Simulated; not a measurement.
# Mg2Cr4F8, BLYP: a self-consistent calculation at fixed positions

Program: an electronic-structure code (development build), plane waves with its own PAW datasets. The cell is a slab in vacuum. It was generated, and needn't be a real material.

## Input

Lengths are in Å, energies in eV and positions fractional. Keys for the starting density, mixing and convergence are left out.

```yaml
crystal:
  lattice:
    - [10.111148, 0.0, 0.0]
    - [-0.102035, -6.683431, 0.0]
    - [0.0, 0.0, 10.110112]
  atoms:
    - { symbol: Mg, position: [0.73895, 0.899532, 0.087774] }
    - { symbol: Mg, position: [0.245257, 0.425809, 0.159933] }
    - { symbol: Cr, position: [0.927878, 0.302825, 0.037763] }
    - { symbol: Cr, position: [0.425243, 0.022666, 0.214258] }
    - { symbol: Cr, position: [0.079392, 0.02464, 0.20681] }
    - { symbol: Cr, position: [0.569662, 0.311556, 0.033414] }
    - { symbol: F, position: [0.002929, 0.016432, 0.003874] }
    - { symbol: F, position: [0.491146, 0.326239, 0.222494] }
    - { symbol: F, position: [0.749676, 0.225235, 0.106334] }
    - { symbol: F, position: [0.242269, 0.121197, 0.140092] }
    - { symbol: F, position: [0.380627, 0.724308, 0.187995] }
    - { symbol: F, position: [0.883523, 0.611638, 0.056959] }
    - { symbol: F, position: [0.610829, 0.59693, 0.061032] }
    - { symbol: F, position: [0.111013, 0.731425, 0.192674] }
kpoints:
  mp_grid: { grid: [2, 3, 1], shift: [0.0, 0.0, 0.0] }
magnetization:
  spin_polarized: false
scf:
  occupations: { method: fermi_dirac }
  lower_state_search: "off"
hamiltonian:
  pseudopotentials: { kind: paw }
  xc: blyp
basis:
  ecutwfc: 420
```

## Result

- Free energy: -23870.4146 eV per cell, -1705.0296 eV per atom (its zero depends on the PAW datasets)
- Energy extrapolated to zero smearing: -23869.8369 eV per cell
- Valence electrons: 132
- k-points at the start of the run: 4
- Spin: not polarised

Electrons near each atom are the smooth valence density's integral over a sphere (radii in Å: Mg 1.40, Cr 1.40, F 0.96). The spheres may overlap, only waves up to 11 Å⁻¹ are summed, and the values aren't ionic charges.

| Atom | Electrons |
|---|---|
| Mg 1 | 8.59 |
| Mg 2 | 8.67 |
| Cr 3 | 12.98 |
| Cr 4 | 12.93 |
| Cr 5 | 13.20 |
| Cr 6 | 13.08 |
| F 7 | 6.63 |
| F 8 | 6.65 |
| F 9 | 6.71 |
| F 10 | 6.74 |
| F 11 | 6.64 |
| F 12 | 6.62 |
| F 13 | 6.65 |
| F 14 | 6.64 |

Long-wave Fourier components of the smooth valence density, as its integral over the cell times exp(-iG·r), in electrons:

| h k l | d, Å | Re | Im |
|---|---|---|---|
| 0 0 1 | 10.110 | 81.5 | -79.1 |
| 1 0 0 | 10.110 | -0.20 | -1.54 |
| 1 0 1 | 7.149 | -12.8 | 22.6 |
| 1 0 -1 | 7.149 | 24.0 | 10.0 |
| 0 1 0 | 6.683 | 12.1 | -22.2 |
| 1 -1 0 | 5.615 | 5.63 | -14.4 |
| 0 1 1 | 5.575 | -8.37 | -32.0 |
| 0 1 -1 | 5.575 | 6.46 | -3.73 |
| 1 1 0 | 5.537 | 14.2 | -5.03 |
| 0 0 2 | 5.055 | 1.48 | -69.4 |
| 2 0 0 | 5.055 | 15.4 | -1.93 |
| 1 -1 1 | 4.909 | -5.71 | -6.19 |
| 1 -1 -1 | 4.909 | 15.4 | -2.91 |
| 1 1 1 | 4.856 | 10.2 | -8.74 |

This state isn't known to be the ground state.
